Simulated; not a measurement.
# Pd4K2O5B, r2SCAN: a self-consistent calculation at fixed positions

Program: an electronic-structure code (development build), plane waves with its own PAW datasets. The cell is a crystal's, with a point defect. It was generated, and needn't be a real material.

## Input

Lengths are in Å, energies in eV and positions fractional. Keys for the starting density, mixing and convergence are left out.

```yaml
crystal:
  lattice:
    - [3.010034, 5.43387, -0.051371]
    - [-2.98704, 5.420595, 0.013305]
    - [-3.061362, 1.779785, 6.405631]
  atoms:
    - { symbol: Pd, position: [0.005702, 0.471178, 0.018876] }
    - { symbol: Pd, position: [0.485346, 0.980364, 0.020314] }
    - { symbol: Pd, position: [0.495117, 0.483751, 0.00544] }
    - { symbol: Pd, position: [0.022681, 0.992719, 0.005835] }
    - { symbol: K, position: [0.193689, 0.640711, 0.510058] }
    - { symbol: K, position: [0.884671, 0.310014, 0.513265] }
    - { symbol: O, position: [0.113959, 0.774347, 0.831051] }
    - { symbol: B, position: [0.058924, 0.30195, 0.826413] }
    - { symbol: O, position: [0.627113, 0.27909, 0.851025] }
    - { symbol: O, position: [0.863333, 0.223543, 0.1516] }
    - { symbol: O, position: [0.401356, 0.736036, 0.130985] }
    - { symbol: O, position: [0.890504, 0.759052, 0.125722] }
kpoints:
  mp_grid: { grid: [4, 4, 3], shift: [0.5, 0.5, 0.5] }
magnetization:
  spin_polarized: false
scf:
  occupations: { method: fermi_dirac, width: 0.0129 }
  lower_state_search: "off"
hamiltonian:
  pseudopotentials: { kind: paw }
  xc: r2scan
basis:
  ecutwfc: 500
```

## Result

- Free energy: -34017.5167 eV per cell, -2834.7931 eV per atom (its zero depends on the PAW datasets)
- Energy extrapolated to zero smearing: -34017.5135 eV per cell
- Valence electrons: 123
- k-points at the start of the run: 24
- Spin: not polarised

Electrons near each atom are the smooth valence density's integral over a sphere (radii in Å: Pd 1.40, K 1.40, O 0.95, B 1.15). The spheres may overlap, only waves up to 11 Å⁻¹ are summed, and the values aren't ionic charges.

| Atom | Electrons |
|---|---|
| Pd 1 | 17.51 |
| Pd 2 | 17.83 |
| Pd 3 | 17.99 |
| Pd 4 | 18.19 |
| K 5 | 7.85 |
| K 6 | 7.90 |
| O 7 | 5.62 |
| B 8 | 2.93 |
| O 9 | 5.67 |
| O 10 | 5.73 |
| O 11 | 5.90 |
| O 12 | 5.72 |

Long-wave Fourier components of the smooth valence density, as its integral over the cell times exp(-iG·r), in electrons:

| h k l | d, Å | Re | Im |
|---|---|---|---|
| 0 0 1 | 6.378 | 67.5 | -4.92 |
| 1 1 0 | 5.231 | 18.4 | -3.19 |
| 0 1 1 | 5.073 | 12.0 | 0.10 |
| 1 0 0 | 5.042 | 13.4 | -2.52 |
| 1 1 1 | 4.706 | -5.20 | 2.02 |
| 1 0 -1 | 4.651 | -8.74 | -0.16 |
| 0 1 0 | 4.566 | -6.78 | 0.60 |
| 1 1 -1 | 3.601 | 7.59 | -6.98 |
| 0 1 2 | 3.560 | 0.49 | -2.14 |
| 1 0 1 | 3.500 | -0.81 | 0.32 |
| 0 0 2 | 3.189 | 50.7 | -13.1 |
| 1 0 -2 | 3.127 | 0.52 | -2.77 |
| 1 1 2 | 3.117 | -5.96 | 0.47 |
| 2 1 0 | 3.104 | 3.24 | -2.01 |

This state isn't known to be the ground state.
